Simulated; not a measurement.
# Mn2Fe4O8, r2SCAN: a self-consistent calculation at fixed positions

Program: an electronic-structure code (development build), plane waves with its own PAW datasets. The cell is a known structure type with other elements put in, at an estimated volume. It was generated, and needn't be a real material.

## Input

Lengths are in Å, energies in eV and positions fractional. Keys for the starting density, mixing and convergence are left out.

```yaml
crystal:
  lattice:
    - [0.0, 4.1327428, 4.1327428]
    - [4.1327428, 0.0, 4.1327428]
    - [4.1327428, 4.1327428, 0.0]
  atoms:
    - { symbol: Mn, position: [0.125, 0.125, 0.125] }
    - { symbol: Mn, position: [0.875, 0.875, 0.875] }
    - { symbol: Fe, position: [0.5, 0.5, 0.5] }
    - { symbol: Fe, position: [0.0, 0.5, 0.5] }
    - { symbol: Fe, position: [0.5, 0.5, 0.0] }
    - { symbol: Fe, position: [0.5, 0.0, 0.5] }
    - { symbol: O, position: [0.2648, 0.2648, 0.2648] }
    - { symbol: O, position: [0.2944, 0.7352, 0.7352] }
    - { symbol: O, position: [0.2648, 0.2648, 0.7056] }
    - { symbol: O, position: [0.7352, 0.2944, 0.7352] }
    - { symbol: O, position: [0.7056, 0.2648, 0.2648] }
    - { symbol: O, position: [0.7352, 0.7352, 0.7352] }
    - { symbol: O, position: [0.2648, 0.7056, 0.2648] }
    - { symbol: O, position: [0.7352, 0.7352, 0.2944] }
kpoints:
  mp_grid: { grid: [4, 4, 4], shift: [0.0, 0.0, 0.0] }
magnetization:
  spin_polarized: false
scf:
  occupations: { method: fermi_dirac, width: 0.0744 }
  lower_state_search: "off"
hamiltonian:
  pseudopotentials: { kind: paw }
  xc: r2scan
basis:
  ecutwfc: 500
```

## Result

- Free energy: -30294.0966 eV per cell, -2163.8640 eV per atom (its zero depends on the PAW datasets)
- Energy extrapolated to zero smearing: -30293.9247 eV per cell
- Valence electrons: 142
- k-points at the start of the run: 8
- Spin: not polarised

Electrons near each atom are the smooth valence density's integral over a sphere (radii in Å: Mn 1.40, Fe 1.40, O 0.95). The spheres may overlap, only waves up to 11 Å⁻¹ are summed, and the values aren't ionic charges.

| Atom | Electrons |
|---|---|
| Mn 1 | 14.56 |
| Mn 2 | 14.56 |
| Fe 3 | 16.64 |
| Fe 4 | 16.64 |
| Fe 5 | 16.64 |
| Fe 6 | 16.64 |
| O 7 | 5.74 |
| O 8 | 5.74 |
| O 9 | 5.74 |
| O 10 | 5.74 |
| O 11 | 5.74 |
| O 12 | 5.74 |
| O 13 | 5.74 |
| O 14 | 5.74 |

Long-wave Fourier components of the smooth valence density, as its integral over the cell times exp(-iG·r), in electrons:

| h k l | d, Å | Re | Im |
|---|---|---|---|
| 0 0 1 | 4.772 | -15.6 | 0.00 |
| 0 1 0 | 4.772 | -15.6 | 0.00 |
| 1 0 0 | 4.772 | -15.6 | 0.00 |
| 1 1 1 | 4.772 | 15.6 | 0.00 |
| 0 1 -1 | 2.922 | 21.4 | 0.00 |
| 1 0 -1 | 2.922 | 21.4 | 0.00 |
| 1 1 2 | 2.922 | -21.4 | 0.00 |
| 1 2 1 | 2.922 | -21.4 | 0.00 |
| 1 -1 0 | 2.922 | 21.4 | 0.00 |
| 2 1 1 | 2.922 | -21.4 | 0.00 |
| 0 1 2 | 2.492 | -31.8 | 0.00 |
| 0 2 1 | 2.492 | -31.8 | 0.00 |
| 1 0 2 | 2.492 | -31.8 | 0.00 |
| 1 1 -1 | 2.492 | 31.8 | 0.00 |

This state isn't known to be the ground state.
